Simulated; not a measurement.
# Mo2Sb4, RPBE: a self-consistent calculation at fixed positions

Program: an electronic-structure code (development build), plane waves with its own PAW datasets. The cell is a known structure type with other elements put in, then strained and with its atoms displaced. It was generated, and needn't be a real material.

## Input

Lengths are in Å, energies in eV and positions fractional. Keys for the starting density, mixing and convergence are left out.

```yaml
crystal:
  lattice:
    - [-0.003181, 3.403102, 0.005432]
    - [4.686131, -1.705922, -0.011153]
    - [-0.764646, 1.691202, -6.936738]
  atoms:
    - { symbol: Mo, position: [0.840567, 0.366365, 0.664093] }
    - { symbol: Mo, position: [0.185237, 0.629958, 0.304211] }
    - { symbol: Sb, position: [0.166104, 0.212843, 0.91631] }
    - { symbol: Sb, position: [0.01808, 0.801323, 0.02597] }
    - { symbol: Sb, position: [0.540065, 0.808941, 0.628907] }
    - { symbol: Sb, position: [0.403484, 0.214019, 0.457654] }
kpoints:
  mp_grid: { grid: [6, 4, 3], shift: [0.0, 0.5, 0.0] }
magnetization:
  spin_polarized: false
scf:
  occupations: { method: fermi_dirac }
  lower_state_search: "off"
hamiltonian:
  pseudopotentials: { kind: paw }
  xc: rpbe
basis:
  ecutwfc: 420
```

## Result

- Free energy: -35888.7613 eV per cell, -5981.4602 eV per atom (its zero depends on the PAW datasets)
- Energy extrapolated to zero smearing: -35888.6977 eV per cell
- Valence electrons: 88
- k-points at the start of the run: 36
- Spin: not polarised

Electrons near each atom are the smooth valence density's integral over a sphere (radii in Å: Mo 1.40, Sb 1.40). The spheres may overlap, only waves up to 11 Å⁻¹ are summed, and the values aren't ionic charges.

| Atom | Electrons |
|---|---|
| Mo 1 | 13.75 |
| Mo 2 | 12.73 |
| Sb 3 | 13.80 |
| Sb 4 | 13.67 |
| Sb 5 | 13.57 |
| Sb 6 | 13.95 |

Long-wave Fourier components of the smooth valence density, as its integral over the cell times exp(-iG·r), in electrons:

| h k l | d, Å | Re | Im |
|---|---|---|---|
| 0 0 1 | 6.941 | -7.93 | 9.59 |
| 0 1 0 | 4.657 | -1.35 | -1.04 |
| 0 1 -1 | 4.075 | -3.95 | 2.14 |
| 0 1 1 | 3.688 | 15.3 | 8.74 |
| 0 0 2 | 3.470 | 11.3 | -1.75 |
| 1 -1 1 | 3.140 | 5.77 | -2.22 |
| 1 0 0 | 3.140 | 4.89 | -12.5 |
| 1 -1 0 | 3.094 | -2.65 | -4.30 |
| 1 0 1 | 3.086 | 10.8 | -8.27 |
| 0 1 -2 | 2.938 | -2.32 | -5.72 |
| 1 0 -1 | 2.679 | 30.5 | -2.27 |
| 1 -1 2 | 2.674 | 21.0 | -3.70 |
| 0 1 2 | 2.650 | 23.2 | -5.21 |
| 1 -1 -1 | 2.590 | 18.3 | -6.39 |

This state isn't known to be the ground state.
